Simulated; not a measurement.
# PrHgMn2P2Li2, r2SCAN: a self-consistent calculation at fixed positions

Program: an electronic-structure code (development build), plane waves with its own PAW datasets. The cell is a stack of two films. It was generated, and needn't be a real material.

## Input

Lengths are in Å, energies in eV and positions fractional. Keys for the starting density, mixing and convergence are left out.

```yaml
crystal:
  lattice:
    - [3.92355, -0.061513, 0.01686]
    - [-0.087862, 5.623474, 0.024418]
    - [0.034227, 0.034704, 8.005377]
  atoms:
    - { symbol: Pr, position: [0.672807, 0.877477, 0.119668], spin: -2.0 }
    - { symbol: Hg, position: [0.087905, 0.370048, 0.12852] }
    - { symbol: Mn, position: [0.991552, 0.007824, 0.814166], spin: 4.5 }
    - { symbol: Mn, position: [0.530817, 0.04273, 0.531543], spin: -4.5 }
    - { symbol: P, position: [0.489645, 0.818791, 0.803537] }
    - { symbol: P, position: [0.99332, 0.275881, 0.55101] }
    - { symbol: Li, position: [0.000291, 0.473955, 0.756374] }
    - { symbol: Li, position: [0.465752, 0.551677, 0.485441] }
kpoints:
  mp_grid: { grid: [5, 3, 3], shift: [0.0, 0.0, 0.5] }
magnetization:
  spin_polarized: true
scf:
  occupations: { method: fermi_dirac }
hamiltonian:
  pseudopotentials: { kind: paw }
  xc: r2scan
basis:
  ecutwfc: 500
```

## Result

- Free energy: -30514.9378 eV per cell, -3814.3672 eV per atom (its zero depends on the PAW datasets)
- Energy extrapolated to zero smearing: -30514.8316 eV per cell
- Valence electrons: 79
- k-points at the start of the run: 23
- Spin: collinear
- Total spin moment of the cell: about -3.6 μB

Electrons near each atom are the smooth valence density's integral over a sphere (radii in Å: Pr 1.40, Hg 1.40, Mn 1.40, P 1.39, Li 1.40). The spheres may overlap, only waves up to 11 Å⁻¹ are summed, and the values aren't ionic charges. The spin moments are the program's own, from other spheres that don't overlap.

| Atom | Electrons | Spin moment, μB |
|---|---|---|
| Pr 1 | 10.52 | -2.36 |
| Hg 2 | 18.56 | -0.02 |
| Mn 3 | 14.53 | 3.39 |
| Mn 4 | 14.24 | -3.71 |
| P 5 | 4.91 | -0.01 |
| P 6 | 4.79 | 0.01 |
| Li 7 | 3.10 | -0.01 |
| Li 8 | 2.66 | -0.02 |

Long-wave Fourier components of the smooth valence density, as its integral over the cell times exp(-iG·r), in electrons:

| h k l | d, Å | Re | Im |
|---|---|---|---|
| 0 0 1 | 8.005 | 7.53 | 2.64 |
| 0 1 0 | 5.621 | 17.4 | -9.90 |
| 0 1 1 | 4.620 | -11.4 | 19.6 |
| 0 1 -1 | 4.581 | -2.33 | -14.0 |
| 0 0 2 | 4.003 | 2.75 | -18.3 |
| 1 0 0 | 3.922 | 9.57 | 1.28 |
| 1 0 1 | 3.534 | 17.9 | 0.10 |
| 1 0 -1 | 3.510 | 22.1 | -4.59 |
| 0 1 2 | 3.274 | -6.76 | 4.87 |
| 1 -1 0 | 3.265 | -2.70 | 24.9 |
| 0 1 -2 | 3.247 | 10.8 | -12.7 |
| 1 1 0 | 3.170 | -18.2 | -1.13 |
| 1 -1 1 | 3.025 | 21.6 | 16.9 |
| 1 -1 -1 | 3.021 | 2.64 | 6.29 |

This state isn't known to be the ground state. An open f shell has many self-consistent states, and a run often ends in a higher one.
